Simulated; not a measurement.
# O8La4AuLi, r2SCAN: a self-consistent calculation at fixed positions

Program: an electronic-structure code (development build), plane waves with its own PAW datasets. The cell is disordered. It was generated, and needn't be a real material.

## Input

Lengths are in Å, energies in eV and positions fractional. Keys for the starting density, mixing and convergence are left out.

```yaml
crystal:
  lattice:
    - [5.304584, -0.900455, -1.385733]
    - [0.7002, 7.791115, -0.257439]
    - [0.581762, -0.180106, 5.059239]
  atoms:
    - { symbol: O, position: [0.87851, 0.937252, 0.624301] }
    - { symbol: O, position: [0.089606, 0.772729, 0.235506] }
    - { symbol: O, position: [0.035803, 0.026982, 0.233291] }
    - { symbol: O, position: [0.347585, 0.989456, 0.759513] }
    - { symbol: La, position: [0.798331, 0.291404, 0.592501] }
    - { symbol: La, position: [0.674367, 0.832898, 0.012863] }
    - { symbol: La, position: [0.417496, 0.602458, 0.459333] }
    - { symbol: La, position: [0.342869, 0.287147, 0.976408] }
    - { symbol: Au, position: [0.409014, 0.025318, 0.371853] }
    - { symbol: O, position: [0.194719, 0.933779, 0.00866] }
    - { symbol: O, position: [0.307567, 0.274171, 0.472463] }
    - { symbol: O, position: [0.115299, 0.075106, 0.579017] }
    - { symbol: O, position: [0.719712, 0.510831, 0.071056] }
    - { symbol: Li, position: [0.077689, 0.672566, 0.826686] }
kpoints:
  mp_grid: { grid: [4, 3, 4], shift: [0.5, 0.5, 0.0] }
magnetization:
  spin_polarized: false
scf:
  occupations: { method: fermi_dirac }
  lower_state_search: "off"
hamiltonian:
  pseudopotentials: { kind: paw }
  xc: r2scan
basis:
  ecutwfc: 500
```

## Result

- Free energy: -42961.1930 eV per cell, -3068.6566 eV per atom (its zero depends on the PAW datasets)
- Energy extrapolated to zero smearing: -42961.0479 eV per cell
- Valence electrons: 114
- k-points at the start of the run: 24
- Spin: not polarised

Electrons near each atom are the smooth valence density's integral over a sphere (radii in Å: O 0.95, La 1.40, Au 1.40, Li 1.40). The spheres may overlap, only waves up to 11 Å⁻¹ are summed, and the values aren't ionic charges.

| Atom | Electrons |
|---|---|
| O 1 | 5.47 |
| O 2 | 5.55 |
| O 3 | 5.59 |
| O 4 | 5.68 |
| La 5 | 8.22 |
| La 6 | 8.26 |
| La 7 | 8.27 |
| La 8 | 8.28 |
| Au 9 | 18.38 |
| O 10 | 5.58 |
| O 11 | 5.68 |
| O 12 | 5.59 |
| O 13 | 5.52 |
| Li 14 | 2.79 |

Long-wave Fourier components of the smooth valence density, as the integral over the cell of the density times exp(-iG·r), in electrons:

| h k l | d, Å | Re | Im |
|---|---|---|---|
| 0 1 0 | 7.791 | 30.1 | -2.86 |
| 1 0 0 | 5.491 | -9.86 | -19.2 |
| 0 0 1 | 5.039 | -10.7 | -9.48 |
| 1 -1 0 | 4.658 | 8.69 | -21.7 |
| 0 1 -1 | 4.367 | -13.9 | 16.7 |
| 1 1 0 | 4.335 | -3.75 | -11.3 |
| 0 1 1 | 4.107 | -3.42 | 7.28 |
| 1 0 -1 | 3.996 | 10.9 | 2.41 |
| 0 2 0 | 3.896 | 15.7 | 3.17 |
| 1 -1 -1 | 3.558 | 13.0 | -6.73 |
| 1 1 -1 | 3.553 | -1.15 | -0.57 |
| 1 0 1 | 3.482 | -1.88 | 11.9 |
| 1 -2 0 | 3.298 | 1.55 | -7.67 |
| 1 -1 1 | 3.298 | -3.60 | -4.14 |

This state isn't known to be the ground state.
